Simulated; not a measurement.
# Au2Cs2I6, a composed functional: a self-consistent calculation at fixed positions

Program: an electronic-structure code (development build), plane waves with its own PAW datasets. The cell is a known structure type with other elements put in, then strained and with its atoms displaced. It was generated, and needn't be a real material.

## Input

Lengths are in Å, energies in eV and positions fractional. Keys for the starting density, mixing and convergence are left out.

```yaml
crystal:
  lattice:
    - [3.358821, 4.101214, 6.108359]
    - [3.393568, -4.061163, 6.061595]
    - [8.516415, -0.038221, 0.125835]
  atoms:
    - { symbol: Au, position: [0.993742, 0.003947, 0.993888] }
    - { symbol: Au, position: [0.50645, 0.484708, 0.478085] }
    - { symbol: Cs, position: [0.738094, 0.761952, 0.744742] }
    - { symbol: Cs, position: [0.243582, 0.275913, 0.208341] }
    - { symbol: I, position: [0.236311, 0.785577, 0.202041] }
    - { symbol: I, position: [0.221382, 0.694108, 0.815288] }
    - { symbol: I, position: [0.721912, 0.218343, 0.800578] }
    - { symbol: I, position: [0.791854, 0.247131, 0.211843] }
    - { symbol: I, position: [0.72838, 0.705945, 0.347341] }
    - { symbol: I, position: [0.265508, 0.289807, 0.656697] }
kpoints:
  mp_grid: { grid: [3, 3, 3], shift: [0.5, 0.0, 0.0] }
magnetization:
  spin_polarized: false
scf:
  occupations: { method: methfessel_paxton, width: 0.2568 }
  lower_state_search: "off"
hamiltonian:
  pseudopotentials: { kind: paw }
  xc: { exchange: { rpw86: 0.68, rpbe: 0.32 }, correlation: pbesol }
basis:
  ecutwfc: 420
```

## Result

- Free energy: -83269.1997 eV per cell, -8326.9200 eV per atom (its zero depends on the PAW datasets)
- Energy extrapolated to zero smearing: -83269.2081 eV per cell
- Valence electrons: 158
- k-points at the start of the run: 14
- Spin: not polarised

Electrons near each atom are the smooth valence density's integral over a sphere (radii in Å: Au 1.40, Cs 1.40, I 1.40). The spheres may overlap, only waves up to 11 Å⁻¹ are summed, and the values aren't ionic charges.

| Atom | Electrons |
|---|---|
| Au 1 | 17.77 |
| Au 2 | 17.75 |
| Cs 3 | 6.66 |
| Cs 4 | 6.68 |
| I 5 | 15.09 |
| I 6 | 15.05 |
| I 7 | 15.08 |
| I 8 | 15.07 |
| I 9 | 15.09 |
| I 10 | 15.10 |

Long-wave Fourier components of the smooth valence density, as the integral over the cell of the density times exp(-iG·r), in electrons:

| h k l | d, Å | Re | Im |
|---|---|---|---|
| 0 0 1 | 7.385 | 3.56 | -2.16 |
| 1 0 0 | 6.798 | 1.49 | 0.81 |
| 0 1 0 | 6.724 | -7.03 | -3.06 |
| 1 1 1 | 6.531 | 5.76 | -2.14 |
| 1 1 0 | 6.034 | 48.0 | 8.33 |
| 0 1 1 | 5.889 | 47.6 | 0.26 |
| 1 0 1 | 5.848 | 46.9 | -6.66 |
| 1 0 -1 | 4.441 | 22.1 | -1.78 |
| 0 1 -1 | 4.382 | 22.0 | 1.51 |
| 1 1 2 | 4.222 | 6.80 | 6.72 |
| 1 -1 0 | 4.081 | 13.7 | 2.85 |
| 2 1 1 | 4.038 | 12.3 | -1.72 |
| 1 2 1 | 4.020 | 13.1 | -0.09 |
| 1 1 -1 | 3.831 | 46.8 | 7.27 |

This state isn't known to be the ground state.
